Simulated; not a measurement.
# Pt10Sr2, r2SCAN: a self-consistent calculation at fixed positions

Program: an electronic-structure code (development build), plane waves with its own PAW datasets. The cell is strained, with displaced atoms. It was generated, and needn't be a real material.

## Input

Lengths are in Å, energies in eV and positions fractional. Keys for the starting density, mixing and convergence are left out.

```yaml
crystal:
  lattice:
    - [5.342608, 0.068421, 0.044803]
    - [-2.61205, 4.543392, -0.081123]
    - [0.072456, -0.109655, 8.661997]
  atoms:
    - { symbol: Pt, position: [0.491625, 0.968253, 0.23267] }
    - { symbol: Pt, position: [0.517682, 0.008533, 0.759732] }
    - { symbol: Pt, position: [0.489287, 0.524985, 0.278816] }
    - { symbol: Pt, position: [0.543401, 0.536679, 0.772299] }
    - { symbol: Pt, position: [0.922076, 0.477076, 0.272413] }
    - { symbol: Pt, position: [0.004785, 0.481263, 0.766531] }
    - { symbol: Pt, position: [0.403189, 0.685625, 0.97921] }
    - { symbol: Pt, position: [0.291077, 0.609471, 0.484195] }
    - { symbol: Pt, position: [0.698312, 0.376079, 0.023786] }
    - { symbol: Pt, position: [0.592955, 0.244103, 0.508942] }
    - { symbol: Sr, position: [0.001756, 0.951172, 0.985876] }
    - { symbol: Sr, position: [0.992744, 0.008943, 0.481301] }
kpoints:
  mp_grid: { grid: [4, 4, 2], shift: [0.0, 0.0, 0.0] }
magnetization:
  spin_polarized: false
scf:
  occupations: { method: fermi_dirac, width: 0.1011 }
  lower_state_search: "off"
hamiltonian:
  pseudopotentials: { kind: paw }
  xc: r2scan
basis:
  ecutwfc: 500
```

## Result

- Free energy: -132477.9975 eV per cell, -11039.8331 eV per atom (its zero depends on the PAW datasets)
- Energy extrapolated to zero smearing: -132477.8309 eV per cell
- Valence electrons: 200
- k-points at the start of the run: 20
- Spin: not polarised

Electrons near each atom are the smooth valence density's integral over a sphere (radii in Å: Pt 1.40, Sr 1.40). The spheres may overlap, only waves up to 11 Å⁻¹ are summed, and the values aren't ionic charges.

| Atom | Electrons |
|---|---|
| Pt 1 | 17.38 |
| Pt 2 | 17.37 |
| Pt 3 | 17.69 |
| Pt 4 | 17.55 |
| Pt 5 | 17.43 |
| Pt 6 | 17.19 |
| Pt 7 | 17.64 |
| Pt 8 | 17.47 |
| Pt 9 | 17.37 |
| Pt 10 | 17.26 |
| Sr 11 | 8.25 |
| Sr 12 | 8.21 |

Long-wave Fourier components of the smooth valence density, as its integral over the cell times exp(-iG·r), in electrons:

| h k l | d, Å | Re | Im |
|---|---|---|---|
| 0 0 1 | 8.659 | 1.36 | -1.01 |
| 1 0 0 | 4.666 | -48.3 | 9.81 |
| 0 1 0 | 4.575 | -41.2 | 3.40 |
| 1 -1 0 | 4.561 | -38.1 | 3.78 |
| 0 0 2 | 4.330 | -13.6 | 17.7 |
| 1 0 1 | 4.111 | -1.26 | 10.8 |
| 1 0 -1 | 4.104 | -3.73 | 9.30 |
| 0 1 -1 | 4.089 | -2.29 | 8.73 |
| 1 -1 1 | 4.082 | -0.99 | -2.29 |
| 0 1 1 | 4.003 | -1.40 | 12.4 |
| 1 -1 -1 | 3.990 | 5.47 | -2.19 |
| 0 1 -2 | 3.186 | 18.1 | 8.66 |
| 1 -1 2 | 3.184 | 4.79 | 4.28 |
| 1 0 2 | 3.177 | 13.0 | -7.71 |

This state isn't known to be the ground state.
